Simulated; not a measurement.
# NiCr2S4Se, RPBE +U: a self-consistent calculation at fixed positions

Program: an electronic-structure code (development build), plane waves with its own PAW datasets. The cell is a crystal's, with a point defect. It was generated, and needn't be a real material.

## Input

Lengths are in Å, energies in eV and positions fractional. Keys for the starting density, mixing and convergence are left out.

```yaml
crystal:
  lattice:
    - [-0.004554, 3.613585, -0.006741]
    - [6.291988, -0.00791, -0.01591]
    - [-3.025236, 1.821588, -5.913369]
  atoms:
    - { symbol: Ni, position: [0.483952, 0.500968, 0.005381] }
    - { symbol: Cr, position: [0.290905, 0.775325, 0.50711] }
    - { symbol: Cr, position: [0.74402, 0.23858, 0.499698] }
    - { symbol: S, position: [0.878018, 0.482252, 0.266034] }
    - { symbol: S, position: [0.167033, 0.533131, 0.745439] }
    - { symbol: S, position: [0.366662, 0.961098, 0.249926] }
    - { symbol: S, position: [0.607253, 0.03924, 0.741249] }
    - { symbol: Se, position: [0.96101, 0.075475, 0.06826] }
kpoints:
  mp_grid: { grid: [5, 3, 3], shift: [0.5, 0.5, 0.0] }
magnetization:
  spin_polarized: true
scf:
  occupations: { method: fermi_dirac }
hamiltonian:
  pseudopotentials: { kind: paw }
  xc: rpbe
  hubbard:
    projectors: all-electron-ortho-atomic
    sites:
      - { species: Cr, l: d, u_eff: 4.45 }
      - { species: Ni, l: d, u_eff: 1.83 }
    double_counting: amf
total_charge: -1
basis:
  ecutwfc: 420
```

## Result

- Free energy: -21698.8749 eV per cell, -2712.3594 eV per atom (its zero depends on the PAW datasets)
- Energy extrapolated to zero smearing: -21698.8142 eV per cell
- Valence electrons: 87
- k-points at the start of the run: 23
- Spin: collinear
- Total spin moment of the cell: about 1.4 μB

Electrons near each atom are the smooth valence density's integral over a sphere (radii in Å: Ni 1.38, Cr 1.40, S 1.32, Se 1.40). The spheres may overlap, only waves up to 11 Å⁻¹ are summed, and the values aren't ionic charges. The spin moments are the program's own, from other spheres that don't overlap.

| Atom | Electrons | Spin moment, μB |
|---|---|---|
| Ni 1 | 17.33 | 0.90 |
| Cr 2 | 13.27 | 0.06 |
| Cr 3 | 13.29 | 0.11 |
| S 4 | 5.56 | 0.07 |
| S 5 | 5.45 | 0.04 |
| S 6 | 5.55 | 0.00 |
| S 7 | 5.52 | 0.03 |
| Se 8 | 15.19 | 0.04 |

Long-wave Fourier components of the smooth valence density, as its integral over the cell times exp(-iG·r), in electrons:

| h k l | d, Å | Re | Im |
|---|---|---|---|
| 0 0 1 | 5.918 | 3.81 | -5.78 |
| 0 1 0 | 5.609 | -1.27 | -5.95 |
| 0 1 -1 | 5.502 | -5.10 | -0.94 |
| 1 0 1 | 3.460 | 1.10 | -4.93 |
| 1 0 0 | 3.453 | -6.75 | 0.73 |
| 0 1 1 | 3.378 | -9.16 | -8.24 |
| 0 1 -2 | 3.308 | -2.13 | 3.88 |
| 0 2 -1 | 3.145 | 37.4 | -6.33 |
| 1 -1 1 | 3.137 | 37.5 | 2.62 |
| 1 1 0 | 3.130 | 37.2 | -3.71 |
| 0 0 2 | 2.959 | 28.8 | -9.73 |
| 0 2 0 | 2.804 | 10.3 | -7.50 |
| 1 1 1 | 2.784 | -3.15 | -2.10 |
| 1 -1 0 | 2.781 | -4.30 | 9.44 |

A later search on this cell and these settings reached a lower state, so the state above isn't the ground state.
